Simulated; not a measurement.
# Cs10Sb10O20, r2SCAN: a self-consistent calculation at fixed positions

Program: an electronic-structure code (development build), plane waves with its own PAW datasets. The cell is a slab in vacuum. It was generated, and needn't be a real material.

## Input

Lengths are in Å, energies in eV and positions fractional. Keys for the starting density, mixing and convergence are left out.

```yaml
crystal:
  lattice:
    - [6.463762, 0.0, 0.0]
    - [1.888422, 5.327795, 0.0]
    - [0.0, 0.0, 37.977624]
  atoms:
    - { symbol: Cs, position: [0.104392, 0.02924, 0.115375] }
    - { symbol: Cs, position: [0.768866, 0.534025, 0.270096] }
    - { symbol: Cs, position: [0.455492, 0.069218, 0.421847] }
    - { symbol: Cs, position: [0.095502, 0.573649, 0.57458] }
    - { symbol: Cs, position: [0.75277, 0.144266, 0.732406] }
    - { symbol: Cs, position: [0.500065, 0.384629, 0.067504] }
    - { symbol: Cs, position: [0.158779, 0.901187, 0.222999] }
    - { symbol: Cs, position: [0.830497, 0.395853, 0.378185] }
    - { symbol: Cs, position: [0.485041, 0.95096, 0.533996] }
    - { symbol: Cs, position: [0.144168, 0.472349, 0.68661] }
    - { symbol: Sb, position: [0.857573, 0.727515, 0.028757] }
    - { symbol: Sb, position: [0.526465, 0.281845, 0.185509] }
    - { symbol: Sb, position: [0.211344, 0.781797, 0.33449] }
    - { symbol: Sb, position: [0.867259, 0.297084, 0.489365] }
    - { symbol: Sb, position: [0.514466, 0.832811, 0.638757] }
    - { symbol: Sb, position: [0.03863, 0.188303, 0.004195] }
    - { symbol: Sb, position: [0.736584, 0.672109, 0.158416] }
    - { symbol: Sb, position: [0.402621, 0.194854, 0.311763] }
    - { symbol: Sb, position: [0.057876, 0.757495, 0.467459] }
    - { symbol: Sb, position: [0.733873, 0.242275, 0.615913] }
    - { symbol: O, position: [0.584114, 0.088906, 0.137165] }
    - { symbol: O, position: [0.249959, 0.585839, 0.290083] }
    - { symbol: O, position: [0.891152, 0.106678, 0.44484] }
    - { symbol: O, position: [0.56773, 0.610793, 0.594657] }
    - { symbol: O, position: [0.247312, 0.137651, 0.750554] }
    - { symbol: O, position: [0.162334, 0.791114, 0.034741] }
    - { symbol: O, position: [0.808372, 0.346672, 0.188294] }
    - { symbol: O, position: [0.48718, 0.871872, 0.344619] }
    - { symbol: O, position: [0.134073, 0.362755, 0.493078] }
    - { symbol: O, position: [0.79196, 0.906158, 0.651122] }
    - { symbol: O, position: [0.035167, 0.358379, 0.050896] }
    - { symbol: O, position: [0.689627, 0.864427, 0.198385] }
    - { symbol: O, position: [0.347821, 0.418855, 0.354149] }
    - { symbol: O, position: [0.99813, 0.931068, 0.507445] }
    - { symbol: O, position: [0.692369, 0.403763, 0.661085] }
    - { symbol: O, position: [0.457668, 0.579848, 0.15022] }
    - { symbol: O, position: [0.126567, 0.122751, 0.303726] }
    - { symbol: O, position: [0.801735, 0.628611, 0.457913] }
    - { symbol: O, position: [0.444188, 0.159841, 0.606717] }
    - { symbol: O, position: [0.105622, 0.69014, 0.761752] }
kpoints:
  mp_grid: { grid: [3, 4, 1], shift: [0.5, 0.0, 0.0] }
magnetization:
  spin_polarized: false
scf:
  occupations: { method: fermi_dirac }
  lower_state_search: "off"
hamiltonian:
  pseudopotentials: { kind: paw }
  xc: r2scan
basis:
  ecutwfc: 500
```

## Result

- Free energy: -133220.0530 eV per cell, -3330.5013 eV per atom (its zero depends on the PAW datasets)
- Energy extrapolated to zero smearing: -133219.7888 eV per cell
- Valence electrons: 360
- k-points at the start of the run: 7
- Spin: not polarised

Electrons near each atom are the smooth valence density's integral over a sphere (radii in Å: Cs 1.40, Sb 1.40, O 0.95). The spheres may overlap, only waves up to 11 Å⁻¹ are summed, and the values aren't ionic charges.

| Atom | Electrons |
|---|---|
| Cs 1 | 6.69 |
| Cs 2 | 6.69 |
| Cs 3 | 6.69 |
| Cs 4 | 6.69 |
| Cs 5 | 6.68 |
| Cs 6 | 6.69 |
| Cs 7 | 6.69 |
| Cs 8 | 6.69 |
| Cs 9 | 6.70 |
| Cs 10 | 6.68 |
| Sb 11 | 13.01 |
| Sb 12 | 13.27 |
| Sb 13 | 13.37 |
| Sb 14 | 13.61 |
| Sb 15 | 13.18 |
| Sb 16 | 13.00 |
| Sb 17 | 13.54 |
| Sb 18 | 13.35 |
| Sb 19 | 13.70 |
| Sb 20 | 13.32 |
| O 21 | 5.60 |
| O 22 | 5.69 |
| O 23 | 5.75 |
| O 24 | 5.68 |
| O 25 | 5.22 |
| O 26 | 5.53 |
| O 27 | 5.75 |
| O 28 | 5.69 |
| O 29 | 5.74 |
| O 30 | 5.65 |
| O 31 | 5.64 |
| O 32 | 5.78 |
| O 33 | 5.73 |
| O 34 | 5.89 |
| O 35 | 5.68 |
| O 36 | 5.70 |
| O 37 | 5.71 |
| O 38 | 5.69 |
| O 39 | 5.67 |
| O 40 | 5.20 |

Long-wave Fourier components of the smooth valence density, as the integral over the cell of the density times exp(-iG·r), in electrons:

| h k l | d, Å | Re | Im |
|---|---|---|---|
| 0 0 1 | 37.978 | -66.7 | -72.8 |
| 0 0 2 | 18.989 | 9.18 | -69.1 |
| 0 0 3 | 12.659 | 27.6 | -16.1 |
| 0 0 4 | 9.494 | 7.93 | -0.22 |
| 0 0 5 | 7.596 | 8.02 | -8.98 |
| 0 0 6 | 6.330 | 75.2 | 27.1 |
| 1 0 0 | 6.092 | 11.0 | 16.5 |
| 1 0 1 | 6.016 | -5.40 | 9.89 |
| 1 0 -1 | 6.016 | 19.3 | -10.6 |
| 1 0 2 | 5.801 | 107 | 41.9 |
| 1 0 -2 | 5.801 | 4.40 | -13.2 |
| 1 0 3 | 5.490 | -13.7 | -68.3 |
| 1 0 -3 | 5.490 | -2.07 | 3.83 |
| 0 0 7 | 5.425 | -13.6 | -113 |

This state isn't known to be the ground state.
